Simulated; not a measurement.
# I4Tl2Ag2, PBE: a self-consistent calculation at fixed positions

Program: an electronic-structure code (development build), plane waves with its own PAW datasets. The cell is strained, with displaced atoms. It was generated, and needn't be a real material.

## Input

Lengths are in Å, energies in eV and positions fractional. Keys for the starting density, mixing and convergence are left out.

```yaml
crystal:
  lattice:
    - [-4.152706, 4.248733, 3.842763]
    - [4.215958, -4.408733, 4.085834]
    - [4.151037, 4.407064, -4.016967]
  atoms:
    - { symbol: I, position: [0.701376, 0.177535, 0.853459] }
    - { symbol: I, position: [0.173779, 0.285021, 0.48459] }
    - { symbol: I, position: [0.243046, 0.808848, 0.106122] }
    - { symbol: I, position: [0.798329, 0.703092, 0.536243] }
    - { symbol: Tl, position: [0.194378, 0.216169, 0.032011] }
    - { symbol: Tl, position: [0.802157, 0.742629, 0.000171] }
    - { symbol: Ag, position: [0.214862, 0.692033, 0.521446] }
    - { symbol: Ag, position: [0.770677, 0.240235, 0.545818] }
kpoints:
  mp_grid: { grid: [3, 3, 3], shift: [0.5, 0.0, 0.5] }
magnetization:
  spin_polarized: false
scf:
  occupations: { method: fermi_dirac }
  lower_state_search: "off"
hamiltonian:
  pseudopotentials: { kind: paw }
  xc: pbe
basis:
  ecutwfc: 420
```

## Result

- Free energy: -68123.2487 eV per cell, -8515.4061 eV per atom (its zero depends on the PAW datasets)
- Energy extrapolated to zero smearing: -68123.2487 eV per cell
- Valence electrons: 132
- k-points at the start of the run: 14
- Spin: not polarised

Electrons near each atom are the smooth valence density's integral over a sphere (radii in Å: I 1.40, Tl 1.40, Ag 1.40). The spheres may overlap, only waves up to 11 Å⁻¹ are summed, and the values aren't ionic charges.

| Atom | Electrons |
|---|---|
| I 1 | 15.13 |
| I 2 | 15.09 |
| I 3 | 15.12 |
| I 4 | 15.07 |
| Tl 5 | 11.17 |
| Tl 6 | 11.24 |
| Ag 7 | 17.84 |
| Ag 8 | 17.94 |

Long-wave Fourier components of the smooth valence density, as its integral over the cell times exp(-iG·r), in electrons:

| h k l | d, Å | Re | Im |
|---|---|---|---|
| 0 0 1 | 6.014 | -20.2 | 9.45 |
| 1 -1 0 | 6.013 | -17.3 | 0.64 |
| 0 1 -1 | 5.964 | 7.11 | 4.10 |
| 0 1 0 | 5.800 | 1.03 | -0.54 |
| 1 0 0 | 5.729 | 20.1 | 0.68 |
| 1 0 -1 | 5.707 | 17.0 | -0.03 |
| 1 -1 1 | 4.325 | 6.59 | -20.8 |
| 1 -1 -1 | 4.183 | 12.8 | -1.60 |
| 1 1 -1 | 3.962 | 7.80 | -9.84 |
| 1 -2 1 | 3.517 | 20.0 | 0.62 |
| 0 1 -2 | 3.496 | -28.7 | 3.86 |
| 1 -2 0 | 3.444 | -31.5 | -2.18 |
| 1 0 1 | 3.419 | -32.1 | -4.80 |
| 1 0 -2 | 3.405 | 31.9 | 0.55 |

This state isn't known to be the ground state.
